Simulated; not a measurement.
# O8TaRb3, PBE: a self-consistent calculation at fixed positions

Program: an electronic-structure code (development build), plane waves with its own PAW datasets. The cell is a slab in vacuum. It was generated, and needn't be a real material.

## Input

Lengths are in Å, energies in eV and positions fractional. Keys for the starting density, mixing and convergence are left out.

```yaml
crystal:
  lattice:
    - [10.612701, 0.0, 0.0]
    - [-0.680204, -6.319004, 0.0]
    - [0.0, 0.0, 17.66326527]
  atoms:
    - { symbol: O, position: [0.973067, 0.148815, 0.5299928] }
    - { symbol: O, position: [0.676451, 0.724102, 0.53792914] }
    - { symbol: O, position: [0.331974, 0.809898, 0.55757059] }
    - { symbol: O, position: [0.530276, 0.360107, 0.57448156] }
    - { symbol: Ta, position: [0.014855, 0.977743, 0.42551844] }
    - { symbol: Rb, position: [0.749763, 0.323021, 0.50865319] }
    - { symbol: O, position: [0.078629, 0.050865, 0.53924974] }
    - { symbol: O, position: [0.636043, 0.932558, 0.54801773] }
    - { symbol: O, position: [0.369082, 0.695338, 0.49486302] }
    - { symbol: O, position: [0.935104, 0.668197, 0.44827218] }
    - { symbol: Rb, position: [0.38796, 0.169033, 0.47017217] }
    - { symbol: Rb, position: [0.123988, 0.516904, 0.55279501] }
kpoints:
  mp_grid: { grid: [2, 3, 1], shift: [0.5, 0.0, 0.0] }
magnetization:
  spin_polarized: false
scf:
  occupations: { method: fermi_dirac }
hamiltonian:
  pseudopotentials: { kind: paw }
  xc: pbe
basis:
  ecutwfc: 420
efield:
  axis: 3
  dipole_correction: true
  amplitude: -0.26
```

## Result

- Free energy: -24255.8991 eV per cell, -2021.3249 eV per atom (its zero depends on the PAW datasets)
- Energy extrapolated to zero smearing: -24255.5982 eV per cell
- Valence electrons: 88
- k-points at the start of the run: 3
- Spin: not polarised

Electrons near each atom are the smooth valence density's integral over a sphere (radii in Å: O 0.95, Ta 1.40, Rb 1.40). The spheres may overlap, only waves up to 11 Å⁻¹ are summed, and the values aren't ionic charges.

| Atom | Electrons |
|---|---|
| O 1 | 5.80 |
| O 2 | 5.42 |
| O 3 | 5.56 |
| O 4 | 5.28 |
| Ta 5 | 10.83 |
| Rb 6 | 7.48 |
| O 7 | 5.78 |
| O 8 | 5.45 |
| O 9 | 5.54 |
| O 10 | 5.44 |
| Rb 11 | 7.47 |
| Rb 12 | 7.47 |

Long-wave Fourier components of the smooth valence density, as the integral over the cell of the density times exp(-iG·r), in electrons:

| h k l | d, Å | Re | Im |
|---|---|---|---|
| 0 0 1 | 17.663 | -82.5 | 4.71 |
| 1 0 0 | 10.552 | 8.48 | -1.91 |
| 1 0 1 | 9.059 | -7.64 | -5.64 |
| 1 0 -1 | 9.059 | -7.15 | 8.75 |
| 0 0 2 | 8.832 | 67.6 | -9.25 |
| 1 0 2 | 6.772 | 5.13 | 11.3 |
| 1 0 -2 | 6.772 | 4.10 | -12.6 |
| 0 1 0 | 6.319 | 10.3 | 2.36 |
| 0 1 1 | 5.950 | -8.44 | -6.49 |
| 0 1 -1 | 5.950 | -10.2 | 2.23 |
| 0 0 3 | 5.888 | -47.3 | 13.1 |
| 1 -1 0 | 5.697 | 5.39 | -2.00 |
| 1 -1 1 | 5.422 | -10.1 | -3.07 |
| 1 -1 -1 | 5.422 | 1.32 | 5.74 |

This state isn't known to be the ground state.
